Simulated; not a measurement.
# O5Co2Sr4Cl2, PBE: a self-consistent calculation at fixed positions

Program: an electronic-structure code (development build), plane waves with its own PAW datasets. The cell is a crystal's, with a point defect. It was generated, and needn't be a real material.

## Input

Lengths are in Å, energies in eV and positions fractional. Keys for the starting density, mixing and convergence are left out.

```yaml
crystal:
  lattice:
    - [3.930987, -0.016089, -0.06314]
    - [-0.016089, 3.977967, 0.004057]
    - [-0.231504, 0.014874, 14.491619]
  atoms:
    - { symbol: O, position: [0.24763, 0.250285, 0.075675] }
    - { symbol: O, position: [0.754442, 0.748715, 0.925716] }
    - { symbol: Co, position: [0.251917, 0.242262, 0.206012] }
    - { symbol: Co, position: [0.746377, 0.74546, 0.793276] }
    - { symbol: Sr, position: [0.748773, 0.758495, 0.343545] }
    - { symbol: Sr, position: [0.258084, 0.256382, 0.658151] }
    - { symbol: Sr, position: [0.746917, 0.747907, 0.097549] }
    - { symbol: Sr, position: [0.253278, 0.251087, 0.905295] }
    - { symbol: Cl, position: [0.247273, 0.25289, 0.423353] }
    - { symbol: Cl, position: [0.755234, 0.753435, 0.572787] }
    - { symbol: O, position: [0.762105, 0.247916, 0.228914] }
    - { symbol: O, position: [0.762032, 0.258399, 0.76963] }
    - { symbol: O, position: [0.257269, 0.744353, 0.771265] }
kpoints:
  mp_grid: { grid: [5, 5, 2], shift: [0.5, 0.5, 0.0] }
magnetization:
  spin_polarized: false
scf:
  occupations: { method: fermi_dirac, width: 0.011 }
  lower_state_search: "off"
hamiltonian:
  pseudopotentials: { kind: paw }
  xc: pbe
total_charge: -2
basis:
  ecutwfc: 420
```

## Result

- Free energy: -29418.6970 eV per cell, -2262.9767 eV per atom (its zero depends on the PAW datasets)
- Energy extrapolated to zero smearing: -29418.6934 eV per cell
- Valence electrons: 120
- k-points at the start of the run: 26
- Spin: not polarised

Electrons near each atom are the smooth valence density's integral over a sphere (radii in Å: O 0.95, Co 1.39, Sr 1.40, Cl 1.28). The spheres may overlap, only waves up to 11 Å⁻¹ are summed, and the values aren't ionic charges.

| Atom | Electrons |
|---|---|
| O 1 | 5.64 |
| O 2 | 5.64 |
| Co 3 | 17.02 |
| Co 4 | 17.26 |
| Sr 5 | 8.14 |
| Sr 6 | 8.15 |
| Sr 7 | 8.14 |
| Sr 8 | 8.13 |
| Cl 9 | 6.31 |
| Cl 10 | 6.31 |
| O 11 | 5.65 |
| O 12 | 5.67 |
| O 13 | 5.68 |

Long-wave Fourier components of the smooth valence density, as its integral over the cell times exp(-iG·r), in electrons:

| h k l | d, Å | Re | Im |
|---|---|---|---|
| 0 0 1 | 14.486 | 15.2 | 5.62 |
| 0 0 2 | 7.243 | -30.8 | 1.39 |
| 0 0 3 | 4.829 | -17.7 | -5.36 |
| 0 1 0 | 3.978 | -0.17 | -5.11 |
| 1 0 0 | 3.929 | -0.07 | 4.85 |
| 0 1 1 | 3.838 | -24.1 | -2.75 |
| 0 1 -1 | 3.834 | 23.8 | 1.12 |
| 1 0 -1 | 3.823 | 14.1 | 0.93 |
| 1 0 1 | 3.762 | -14.3 | -0.11 |
| 0 0 4 | 3.622 | 3.81 | -1.79 |
| 1 0 -2 | 3.501 | 13.8 | -4.49 |
| 0 1 2 | 3.489 | -16.3 | 4.51 |
| 0 1 -2 | 3.484 | 16.3 | 5.15 |
| 1 0 2 | 3.408 | -13.4 | -4.28 |

This state isn't known to be the ground state.
